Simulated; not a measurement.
# Cl4Ge4Gd2, PBE: a self-consistent calculation at fixed positions

Program: an electronic-structure code (development build), plane waves with its own PAW datasets. The cell is a known structure type with other elements put in, then strained and with its atoms displaced. It was generated, and needn't be a real material.

## Input

Lengths are in Å, energies in eV and positions fractional. Keys for the starting density, mixing and convergence are left out.

```yaml
crystal:
  lattice:
    - [4.528256, -0.0007, 0.006097]
    - [-0.0007, 4.699707, -0.019771]
    - [0.014303, -0.04638, 10.435664]
  atoms:
    - { symbol: Cl, position: [0.998295, 0.986446, 0.006548] }
    - { symbol: Cl, position: [0.49461, 0.500719, 0.001583] }
    - { symbol: Ge, position: [0.004051, 0.997313, 0.50297] }
    - { symbol: Ge, position: [0.504034, 0.500272, 0.49588] }
    - { symbol: Cl, position: [0.994634, 0.49967, 0.37521] }
    - { symbol: Cl, position: [0.479269, 0.005521, 0.624155] }
    - { symbol: Ge, position: [0.001612, 0.497438, 0.13151] }
    - { symbol: Ge, position: [0.504239, 0.994871, 0.868586] }
    - { symbol: Gd, position: [0.997949, 0.493984, 0.744644] }
    - { symbol: Gd, position: [0.498058, 0.998976, 0.254267] }
kpoints:
  mp_grid: { grid: [4, 4, 2], shift: [0.0, 0.0, 0.5] }
magnetization:
  spin_polarized: false
scf:
  occupations: { method: fermi_dirac }
  lower_state_search: "off"
hamiltonian:
  pseudopotentials: { kind: paw }
  xc: pbe
basis:
  ecutwfc: 420
```

## Result

- Free energy: -40147.5293 eV per cell, -4014.7529 eV per atom (its zero depends on the PAW datasets)
- Energy extrapolated to zero smearing: -40146.5817 eV per cell
- Valence electrons: 120
- k-points at the start of the run: 16
- Spin: not polarised

Electrons near each atom are the smooth valence density's integral over a sphere (radii in Å: Cl 1.28, Ge 1.40, Gd 1.40). The spheres may overlap, only waves up to 11 Å⁻¹ are summed, and the values aren't ionic charges.

| Atom | Electrons |
|---|---|
| Cl 1 | 6.23 |
| Cl 2 | 6.23 |
| Ge 3 | 12.72 |
| Ge 4 | 12.71 |
| Cl 5 | 6.28 |
| Cl 6 | 6.27 |
| Ge 7 | 12.69 |
| Ge 8 | 12.66 |
| Gd 9 | 15.72 |
| Gd 10 | 15.72 |

Long-wave Fourier components of the smooth valence density, as its integral over the cell times exp(-iG·r), in electrons:

| h k l | d, Å | Re | Im |
|---|---|---|---|
| 0 0 1 | 10.435 | -5.91 | -0.45 |
| 0 0 2 | 5.218 | 4.29 | -0.57 |
| 0 1 0 | 4.700 | 0.00 | 0.25 |
| 1 0 0 | 4.528 | 0.03 | -0.40 |
| 0 1 -1 | 4.299 | -0.24 | 3.11 |
| 0 1 1 | 4.271 | 0.37 | -2.10 |
| 1 0 1 | 4.158 | -0.21 | 3.60 |
| 1 0 -1 | 4.150 | -0.02 | -2.91 |
| 0 1 -2 | 3.507 | 0.64 | -11.9 |
| 0 0 3 | 3.478 | -20.9 | -0.80 |
| 0 1 2 | 3.477 | -0.62 | 13.7 |
| 1 0 2 | 3.425 | -1.04 | -15.3 |
| 1 0 -2 | 3.415 | 0.96 | 15.0 |
| 1 -1 0 | 3.261 | -22.2 | -0.50 |

This state isn't known to be the ground state.
